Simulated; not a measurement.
# PMg3Si8, PBE: a self-consistent calculation at fixed positions

Program: an electronic-structure code (development build), plane waves with its own PAW datasets. The cell is a crystal's, with a point defect. It was generated, and needn't be a real material.

## Input

Lengths are in Å, energies in eV and positions fractional. Keys for the starting density, mixing and convergence are left out.

```yaml
crystal:
  lattice:
    - [3.625184, -0.003172, -4.090465]
    - [-3.663459, 6.295347, -0.028706]
    - [3.581538, -0.066224, 4.052246]
  atoms:
    - { symbol: P, position: [0.0213, 0.982546, 0.984263] }
    - { symbol: Mg, position: [0.003958, 0.524494, 0.011216] }
    - { symbol: Mg, position: [0.552862, 0.028769, 0.553008] }
    - { symbol: Mg, position: [0.50474, 0.502103, 0.484965] }
    - { symbol: Si, position: [0.40534, 0.323556, 0.930257] }
    - { symbol: Si, position: [0.415566, 0.849179, 0.931566] }
    - { symbol: Si, position: [0.904606, 0.331072, 0.413794] }
    - { symbol: Si, position: [0.924537, 0.832998, 0.406499] }
    - { symbol: Si, position: [0.088661, 0.172532, 0.559009] }
    - { symbol: Si, position: [0.037969, 0.655991, 0.57357] }
    - { symbol: Si, position: [0.569952, 0.216926, 0.103947] }
    - { symbol: Si, position: [0.607013, 0.697894, 0.10607] }
kpoints:
  mp_grid: { grid: [4, 3, 4], shift: [0.0, 0.0, 0.5] }
magnetization:
  spin_polarized: false
scf:
  occupations: { method: fermi_dirac }
  lower_state_search: "off"
hamiltonian:
  pseudopotentials: { kind: paw }
  xc: pbe
basis:
  ecutwfc: 420
```

## Result

- Free energy: -11600.8687 eV per cell, -966.7391 eV per atom (its zero depends on the PAW datasets)
- Energy extrapolated to zero smearing: -11600.7786 eV per cell
- Valence electrons: 67
- k-points at the start of the run: 24
- Spin: not polarised

Electrons near each atom are the smooth valence density's integral over a sphere (radii in Å: P 1.39, Mg 1.40, Si 1.40). The spheres may overlap, only waves up to 11 Å⁻¹ are summed, and the values aren't ionic charges.

| Atom | Electrons |
|---|---|
| P 1 | 4.33 |
| Mg 2 | 9.02 |
| Mg 3 | 9.00 |
| Mg 4 | 9.10 |
| Si 5 | 4.36 |
| Si 6 | 3.82 |
| Si 7 | 4.33 |
| Si 8 | 4.43 |
| Si 9 | 4.13 |
| Si 10 | 4.21 |
| Si 11 | 4.54 |
| Si 12 | 4.15 |

Long-wave Fourier components of the smooth valence density, as its integral over the cell times exp(-iG·r), in electrons:

| h k l | d, Å | Re | Im |
|---|---|---|---|
| 0 1 0 | 6.259 | -5.26 | -0.24 |
| 1 -1 0 | 4.986 | -4.25 | -2.43 |
| 0 1 -1 | 4.977 | -4.71 | -1.59 |
| 1 0 0 | 4.970 | -4.19 | 3.04 |
| 0 0 1 | 4.889 | -4.88 | 0.00 |
| 1 0 -1 | 4.071 | 10.4 | -2.21 |
| 1 -1 1 | 3.603 | -6.11 | -5.46 |
| 1 1 -1 | 3.437 | -5.25 | 0.94 |
| 1 -1 -1 | 3.389 | -5.00 | 0.08 |
| 0 2 -1 | 3.334 | -6.54 | -0.29 |
| 1 -2 0 | 3.314 | -4.77 | 1.51 |
| 1 1 0 | 3.301 | -5.08 | 4.62 |
| 0 1 1 | 3.256 | -3.94 | 6.30 |
| 1 -2 1 | 3.149 | 19.2 | -0.96 |

This state isn't known to be the ground state.
